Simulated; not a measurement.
# Ce2As2, PBE: a self-consistent calculation at fixed positions

Program: an electronic-structure code (development build), plane waves with its own PAW datasets. The cell is a known structure type with other elements put in, at an estimated volume. It was generated, and needn't be a real material.

## Input

Lengths are in Å, energies in eV and positions fractional. Keys for the starting density, mixing and convergence are left out.

```yaml
crystal:
  lattice:
    - [2.97218857, 2.97218857, 0.0]
    - [-2.97218857, 2.97218857, 0.0]
    - [0.0, 0.0, 5.94437714]
  atoms:
    - { symbol: Ce, position: [0.0, 0.0, 0.0], spin: 1.0 }
    - { symbol: Ce, position: [0.5, 0.5, 0.5], spin: 1.0 }
    - { symbol: As, position: [0.0, 0.0, 0.5] }
    - { symbol: As, position: [0.5, 0.5, 0.0] }
kpoints:
  mp_grid: { grid: [4, 4, 3], shift: [0.0, 0.0, 0.5] }
magnetization:
  spin_polarized: true
scf:
  occupations: { method: fermi_dirac, width: 0.0469 }
hamiltonian:
  pseudopotentials: { kind: paw }
  xc: pbe
basis:
  ecutwfc: 420
```

## Result

- Free energy: -22869.1759 eV per cell, -5717.2940 eV per atom (its zero depends on the PAW datasets)
- Energy extrapolated to zero smearing: -22869.1422 eV per cell
- Valence electrons: 54
- k-points at the start of the run: 12
- Spin: collinear
- Total spin moment of the cell: about 1.5 μB

Electrons near each atom are the smooth valence density's integral over a sphere (radii in Å: Ce 1.40, As 1.40). The spheres may overlap, only waves up to 11 Å⁻¹ are summed, and the values aren't ionic charges. The spin moments are the program's own, from other spheres that don't overlap.

| Atom | Electrons | Spin moment, μB |
|---|---|---|
| Ce 1 | 9.31 | 0.68 |
| Ce 2 | 9.31 | 0.68 |
| As 3 | 14.26 | -0.03 |
| As 4 | 14.26 | -0.03 |

Long-wave Fourier components of the smooth valence density, as its integral over the cell times exp(-iG·r), in electrons:

| h k l | d, Å | Re | Im |
|---|---|---|---|
| 0 1 1 | 3.432 | -10.8 | 0.00 |
| 0 1 -1 | 3.432 | -10.8 | 0.00 |
| 1 0 1 | 3.432 | -10.8 | 0.00 |
| 1 0 -1 | 3.432 | -10.8 | 0.00 |
| 0 0 2 | 2.972 | 29.0 | 0.00 |
| 1 1 0 | 2.972 | 29.0 | 0.00 |
| 1 -1 0 | 2.972 | 29.0 | 0.00 |
| 0 2 0 | 2.102 | 18.7 | 0.00 |
| 1 1 2 | 2.102 | 18.7 | 0.00 |
| 1 1 -2 | 2.102 | 18.7 | 0.00 |
| 1 -1 2 | 2.102 | 18.7 | 0.00 |
| 1 -1 -2 | 2.102 | 18.7 | 0.00 |
| 2 0 0 | 2.102 | 18.7 | 0.00 |
| 0 1 3 | 1.792 | -10.9 | 0.00 |

This state isn't known to be the ground state. An open f shell has many self-consistent states, and a run often ends in a higher one.
